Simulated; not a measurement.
# Ge2O10Li2Ta2, PBE: a self-consistent calculation at fixed positions

Program: an electronic-structure code (development build), plane waves with its own PAW datasets. The cell is strained, with displaced atoms. It was generated, and needn't be a real material.

## Input

Lengths are in Å, energies in eV and positions fractional. Keys for the starting density, mixing and convergence are left out.

```yaml
crystal:
  lattice:
    - [3.80962, 4.073901, -0.000835]
    - [3.794534, -4.059818, -0.000421]
    - [3.711785, 0.007205, -6.559595]
  atoms:
    - { symbol: Ge, position: [0.355561, 0.637009, 0.751461] }
    - { symbol: Ge, position: [0.63954, 0.358416, 0.248721] }
    - { symbol: O, position: [0.70174, 0.693167, 0.647717] }
    - { symbol: O, position: [0.297665, 0.298499, 0.850459] }
    - { symbol: O, position: [0.299023, 0.300439, 0.353544] }
    - { symbol: O, position: [0.698376, 0.700166, 0.146697] }
    - { symbol: O, position: [0.23831, 0.767676, 0.93473] }
    - { symbol: O, position: [0.234073, 0.759744, 0.56576] }
    - { symbol: O, position: [0.760415, 0.229685, 0.063091] }
    - { symbol: O, position: [0.769917, 0.235263, 0.436136] }
    - { symbol: O, position: [0.071074, 0.931882, 0.246707] }
    - { symbol: O, position: [0.933586, 0.069184, 0.752009] }
    - { symbol: Li, position: [0.298601, 0.715303, 0.243874] }
    - { symbol: Li, position: [0.706182, 0.296206, 0.750868] }
    - { symbol: Ta, position: [0.003355, 0.003317, 0.997783] }
    - { symbol: Ta, position: [0.001377, 0.997526, 0.499635] }
kpoints:
  mp_grid: { grid: [4, 4, 3], shift: [0.0, 0.0, 0.0] }
magnetization:
  spin_polarized: false
scf:
  occupations: { method: fermi_dirac }
  lower_state_search: "off"
hamiltonian:
  pseudopotentials: { kind: paw }
  xc: pbe
basis:
  ecutwfc: 420
```

## Result

- Free energy: -34550.2307 eV per cell, -2159.3894 eV per atom (its zero depends on the PAW datasets)
- Energy extrapolated to zero smearing: -34550.2307 eV per cell
- Valence electrons: 120
- k-points at the start of the run: 26
- Spin: not polarised

Electrons near each atom are the smooth valence density's integral over a sphere (radii in Å: Ge 1.40, O 0.95, Li 1.40, Ta 1.40). The spheres may overlap, only waves up to 11 Å⁻¹ are summed, and the values aren't ionic charges.

| Atom | Electrons |
|---|---|
| Ge 1 | 15.13 |
| Ge 2 | 14.99 |
| O 3 | 5.79 |
| O 4 | 5.85 |
| O 5 | 5.81 |
| O 6 | 5.81 |
| O 7 | 5.82 |
| O 8 | 5.83 |
| O 9 | 5.82 |
| O 10 | 5.80 |
| O 11 | 5.84 |
| O 12 | 5.83 |
| Li 13 | 3.29 |
| Li 14 | 3.22 |
| Ta 15 | 11.94 |
| Ta 16 | 11.80 |

Long-wave Fourier components of the smooth valence density, as its integral over the cell times exp(-iG·r), in electrons:

| h k l | d, Å | Re | Im |
|---|---|---|---|
| 0 0 1 | 6.559 | 0.47 | 0.34 |
| 1 0 0 | 5.141 | 8.61 | -0.67 |
| 0 1 0 | 5.125 | 8.30 | -0.30 |
| 1 0 1 | 5.105 | 17.4 | 0.48 |
| 0 1 1 | 5.089 | -16.7 | -0.66 |
| 1 -1 0 | 4.067 | 16.2 | -0.18 |
| 1 1 1 | 3.802 | 0.09 | -0.20 |
| 1 -1 1 | 3.457 | -23.6 | 0.28 |
| 1 -1 -1 | 3.456 | 23.5 | 0.04 |
| 1 0 -1 | 3.455 | -15.9 | -0.60 |
| 0 1 -1 | 3.450 | 15.7 | 0.46 |
| 1 0 2 | 3.422 | 40.0 | 0.77 |
| 0 1 2 | 3.417 | 40.4 | 0.55 |
| 1 1 0 | 3.309 | 51.0 | -0.17 |

This state isn't known to be the ground state.
